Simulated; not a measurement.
# ZnI2, r2SCAN0: a self-consistent calculation at fixed positions

Program: an electronic-structure code (development build), plane waves with its own PAW datasets. The cell is a known structure type with other elements put in, then strained and with its atoms displaced. It was generated, and needn't be a real material.

## Input

Lengths are in Å, energies in eV and positions fractional. Keys for the starting density, mixing and convergence are left out.

```yaml
crystal:
  lattice:
    - [4.163285, 0.007265, -0.025258]
    - [-2.075351, 3.581544, 0.038867]
    - [-0.044422, -2.34186, 6.694012]
  atoms:
    - { symbol: Zn, position: [0.016768, 0.953122, 0.002584] }
    - { symbol: I, position: [0.257569, 0.50639, 0.782209] }
    - { symbol: I, position: [0.768004, 0.481309, 0.240659] }
kpoints:
  mp_grid: { grid: [3, 3, 2], shift: [0, 0, 0] }
magnetization:
  spin_polarized: false
scf:
  occupations: { method: gaussian, width: 0.0452 }
hamiltonian:
  pseudopotentials: { kind: paw }
  xc: r2scan0
basis:
  ecutwfc: 500
```

## Result

The hybrid ran on the mesh above. Its free energy and density were then corrected to a 5×5×3 mesh, by adding the change that an r2SCAN run showed between the two meshes.

- Free energy: -18382.3911 eV per cell, -6127.4637 eV per atom (its zero depends on the PAW datasets)
- Valence electrons: 46
- k-points at the start of the run: 10
- Spin: not polarised

Electrons near each atom are the smooth valence density's integral over a sphere (radii in Å: Zn 1.40, I 1.40). The spheres may overlap, only waves up to 11 Å⁻¹ are summed, and the values aren't ionic charges.

| Atom | Electrons |
|---|---|
| Zn 1 | 10.95 |
| I 2 | 15.13 |
| I 3 | 15.13 |

Long-wave Fourier components of the smooth valence density, as the integral over the cell of the density times exp(-iG·r), in electrons:

| h k l | d, Å | Re | Im |
|---|---|---|---|
| 0 0 1 | 6.711 | 14.8 | -0.49 |
| 1 -1 0 | 3.549 | 5.79 | -3.22 |
| 1 0 0 | 3.547 | 9.77 | -1.01 |
| 0 1 -1 | 3.521 | 7.41 | 2.62 |
| 1 0 -1 | 3.398 | -13.2 | -0.61 |
| 0 1 0 | 3.393 | -13.8 | 1.75 |
| 1 -1 1 | 3.366 | -13.7 | 0.60 |
| 0 0 2 | 3.355 | -12.2 | 2.76 |
| 1 -1 -1 | 2.950 | 27.0 | -4.05 |
| 1 0 1 | 2.927 | 27.7 | -3.98 |
| 0 1 -2 | 2.900 | 26.8 | 6.15 |
| 0 1 1 | 2.697 | 3.72 | 2.32 |
| 1 0 -2 | 2.690 | 2.50 | -0.92 |
| 1 -1 2 | 2.658 | 4.44 | -2.59 |

This state isn't known to be the ground state.
